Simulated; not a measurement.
# SmTl, r2SCANh: a self-consistent calculation at fixed positions

Program: an electronic-structure code (development build), plane waves with its own PAW datasets. The cell is a known structure type with other elements put in, at an estimated volume. It was generated, and needn't be a real material.

## Input

Lengths are in Å, energies in eV and positions fractional. Keys for the starting density, mixing and convergence are left out.

```yaml
crystal:
  lattice:
    - [3.844966, 0.0, 0.0]
    - [0.0, 3.844966, 0.0]
    - [0.0, 0.0, 3.844966]
  atoms:
    - { symbol: Sm, position: [0.0, 0.0, 0.0], spin: 5.0 }
    - { symbol: Tl, position: [0.5, 0.5, 0.5] }
kpoints:
  mp_grid: { grid: [3, 3, 3], shift: [0, 0, 0] }
magnetization:
  spin_polarized: true
scf:
  occupations: { method: fermi_dirac }
hamiltonian:
  pseudopotentials: { kind: paw }
  xc: r2scanh
basis:
  ecutwfc: 500
```

## Result

The hybrid ran on the mesh above. Its free energy and density were then corrected to a 5×5×5 mesh, by adding the change that an r2SCAN run showed between the two meshes.

- Free energy: -19715.7389 eV per cell, -9857.8694 eV per atom (its zero depends on the PAW datasets)
- Valence electrons: 29
- Spin: collinear
- Total spin moment of the cell: about 6.1 μB

Electrons near each atom are the smooth valence density's integral over a sphere (radii in Å: Sm 1.40, Tl 1.40). The spheres may overlap, only waves up to 11 Å⁻¹ are summed, and the values aren't ionic charges. The spin moments are the program's own, from other spheres that don't overlap.

| Atom | Electrons | Spin moment, μB |
|---|---|---|
| Sm 1 | 13.73 | 5.64 |
| Tl 2 | 11.43 | 0.04 |

Long-wave Fourier components of the smooth valence density, as its integral over the cell times exp(-iG·r), in electrons:

| h k l | d, Å | Re | Im |
|---|---|---|---|
| 0 0 1 | 3.845 | 1.91 | 0.00 |
| 0 1 0 | 3.845 | 1.91 | 0.00 |
| 1 0 0 | 3.845 | 1.91 | 0.00 |
| 0 1 1 | 2.719 | 14.0 | 0.00 |
| 0 1 -1 | 2.719 | 14.0 | 0.00 |
| 1 0 1 | 2.719 | 14.0 | 0.00 |
| 1 0 -1 | 2.719 | 14.0 | 0.00 |
| 1 1 0 | 2.719 | 14.0 | 0.00 |
| 1 -1 0 | 2.719 | 14.0 | 0.00 |
| 1 1 1 | 2.220 | 1.75 | 0.00 |
| 1 1 -1 | 2.220 | 1.75 | 0.00 |
| 1 -1 1 | 2.220 | 1.75 | 0.00 |
| 1 -1 -1 | 2.220 | 1.73 | 0.00 |
| 0 0 2 | 1.923 | 8.34 | 0.00 |

This state isn't known to be the ground state. A hybrid can settle in a wrong state on a partly filled d or f shell, so these values are doubtful.
